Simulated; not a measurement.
# Os4Se8, a composed functional: a self-consistent calculation at fixed positions

Program: an electronic-structure code (development build), plane waves with its own PAW datasets. The cell matches entry 5910034 of the Crystallography Open Database, at 0.990 times its volume per atom.

## Input

Lengths are in Å, energies in eV and positions fractional. Keys for the starting density, mixing and convergence are left out.

```yaml
crystal:
  lattice:
    - [5.91082974, 0.0, 0.0]
    - [0.0, 5.91082974, 0.0]
    - [0.0, 0.0, 5.91082974]
  atoms:
    - { symbol: Os, position: [0.0, 0.0, 0.0] }
    - { symbol: Os, position: [0.5, 0.0, 0.5] }
    - { symbol: Os, position: [0.5, 0.5, 0.0] }
    - { symbol: Os, position: [0.0, 0.5, 0.5] }
    - { symbol: Se, position: [0.384, 0.384, 0.384] }
    - { symbol: Se, position: [0.116, 0.616, 0.884] }
    - { symbol: Se, position: [0.884, 0.116, 0.616] }
    - { symbol: Se, position: [0.616, 0.884, 0.116] }
    - { symbol: Se, position: [0.616, 0.616, 0.616] }
    - { symbol: Se, position: [0.884, 0.384, 0.116] }
    - { symbol: Se, position: [0.116, 0.884, 0.384] }
    - { symbol: Se, position: [0.384, 0.116, 0.884] }
kpoints:
  mp_grid: { grid: [3, 3, 3], shift: [0.0, 0.0, 0.0] }
magnetization:
  spin_polarized: false
scf:
  occupations: { method: tetrahedron }
  lower_state_search: "off"
hamiltonian:
  pseudopotentials: { kind: paw }
  xc: { exchange: rpw86, correlation: lyp }
basis:
  ecutwfc: 420
```

## Result

- Free energy: -89803.4099 eV per cell, -7483.6175 eV per atom (its zero depends on the PAW datasets)
- Valence electrons: 192
- k-points at the start of the run: 4
- Spin: not polarised

Electrons near each atom are the smooth valence density's integral over a sphere (radii in Å: Os 1.40, Se 1.40). The spheres may overlap, only waves up to 11 Å⁻¹ are summed, and the values aren't ionic charges.

| Atom | Electrons |
|---|---|
| Os 1 | 15.20 |
| Os 2 | 15.20 |
| Os 3 | 15.20 |
| Os 4 | 15.20 |
| Se 5 | 15.45 |
| Se 6 | 15.45 |
| Se 7 | 15.45 |
| Se 8 | 15.45 |
| Se 9 | 15.45 |
| Se 10 | 15.45 |
| Se 11 | 15.45 |
| Se 12 | 15.45 |

Long-wave Fourier components of the smooth valence density, as the integral over the cell of the density times exp(-iG·r), in electrons:

| h k l | d, Å | Re | Im |
|---|---|---|---|
| 1 1 1 | 3.413 | 2.35 | 0.00 |
| 1 1 -1 | 3.413 | 2.35 | 0.00 |
| 1 -1 1 | 3.413 | 2.35 | 0.00 |
| 1 -1 -1 | 3.413 | 2.35 | 0.00 |
| 0 0 2 | 2.955 | 45.8 | 0.00 |
| 0 2 0 | 2.955 | 45.8 | 0.00 |
| 2 0 0 | 2.955 | 45.8 | 0.00 |
| 0 2 1 | 2.643 | 52.7 | 0.00 |
| 0 2 -1 | 2.643 | -52.7 | 0.00 |
| 1 0 2 | 2.643 | 52.7 | 0.00 |
| 1 0 -2 | 2.643 | -52.7 | 0.00 |
| 2 1 0 | 2.643 | 52.7 | 0.00 |
| 2 -1 0 | 2.643 | -52.7 | 0.00 |
| 1 1 2 | 2.413 | -36.8 | 0.00 |

This state isn't known to be the ground state.
